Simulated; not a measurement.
# O3Sm4, a composed functional: a self-consistent calculation at fixed positions

Program: an electronic-structure code (development build), plane waves with its own PAW datasets. The system is an isolated atom, molecule or cluster in a periodic box.

## Input

Lengths are in Å, energies in eV and positions fractional. Keys for the starting density, mixing and convergence are left out.

```yaml
crystal:
  lattice:
    - [14.178309, 0.0, 0.0]
    - [0.0, 14.178309, 0.0]
    - [0.0, 0.0, 14.178309]
  atoms:
    - { symbol: O, position: [0.5, 0.5, 0.5] }
    - { symbol: Sm, position: [0.5, 0.633951567, 0.421418775] }
    - { symbol: Sm, position: [0.366048433, 0.5, 0.578581225] }
    - { symbol: Sm, position: [0.5, 0.366048433, 0.421418775] }
    - { symbol: O, position: [0.633951567, 0.366048433, 0.5] }
    - { symbol: Sm, position: [0.633951567, 0.5, 0.578581225] }
    - { symbol: O, position: [0.366048433, 0.366048433, 0.5] }
kpoints:
  mp_grid: { grid: [1, 1, 1], shift: [0.0, 0.0, 0.0] }
magnetization:
  spin_polarized: false
scf:
  occupations: { method: fermi_dirac, width: 0.0845 }
  lower_state_search: "off"
hamiltonian:
  pseudopotentials: { kind: paw }
  xc:
    exchange: { pbe: { weight: 1.0, kappa: 0.478, mu: 0.1857 } }
    correlation: pbe
basis:
  ecutwfc: 420
```

## Result

- Free energy: -34456.3534 eV per cell, -4922.3362 eV per atom (its zero depends on the PAW datasets)
- Energy extrapolated to zero smearing: -34454.8911 eV per cell
- Valence electrons: 82
- k-points at the start of the run: 1
- Spin: not polarised

Electrons near each atom are the smooth valence density's integral over a sphere (radii in Å: O 0.95, Sm 1.40). The spheres may overlap, only waves up to 11 Å⁻¹ are summed, and the values aren't ionic charges.

| Atom | Electrons |
|---|---|
| O 1 | 5.76 |
| Sm 2 | 13.77 |
| Sm 3 | 13.86 |
| Sm 4 | 13.93 |
| O 5 | 5.56 |
| Sm 6 | 13.86 |
| O 7 | 5.56 |

Long-wave Fourier components of the smooth valence density, as its integral over the cell times exp(-iG·r), in electrons:

| h k l | d, Å | Re | Im |
|---|---|---|---|
| 0 0 1 | 14.178 | -72.4 | 0.03 |
| 0 1 0 | 14.178 | -65.2 | -9.07 |
| 1 0 0 | 14.178 | -65.2 | 0.00 |
| 0 1 1 | 10.026 | 57.6 | 4.63 |
| 0 1 -1 | 10.026 | 57.4 | 13.5 |
| 1 0 1 | 10.026 | 57.5 | 4.42 |
| 1 0 -1 | 10.026 | 57.5 | -4.42 |
| 1 1 0 | 10.026 | 50.9 | 5.86 |
| 1 -1 0 | 10.026 | 50.9 | -5.86 |
| 1 1 1 | 8.186 | -45.0 | -5.87 |
| 1 1 -1 | 8.186 | -44.9 | -5.90 |
| 1 -1 1 | 8.186 | -44.9 | 5.90 |
| 1 -1 -1 | 8.186 | -45.0 | 5.87 |
| 0 0 2 | 7.089 | 48.6 | 0.00 |

This state isn't known to be the ground state.
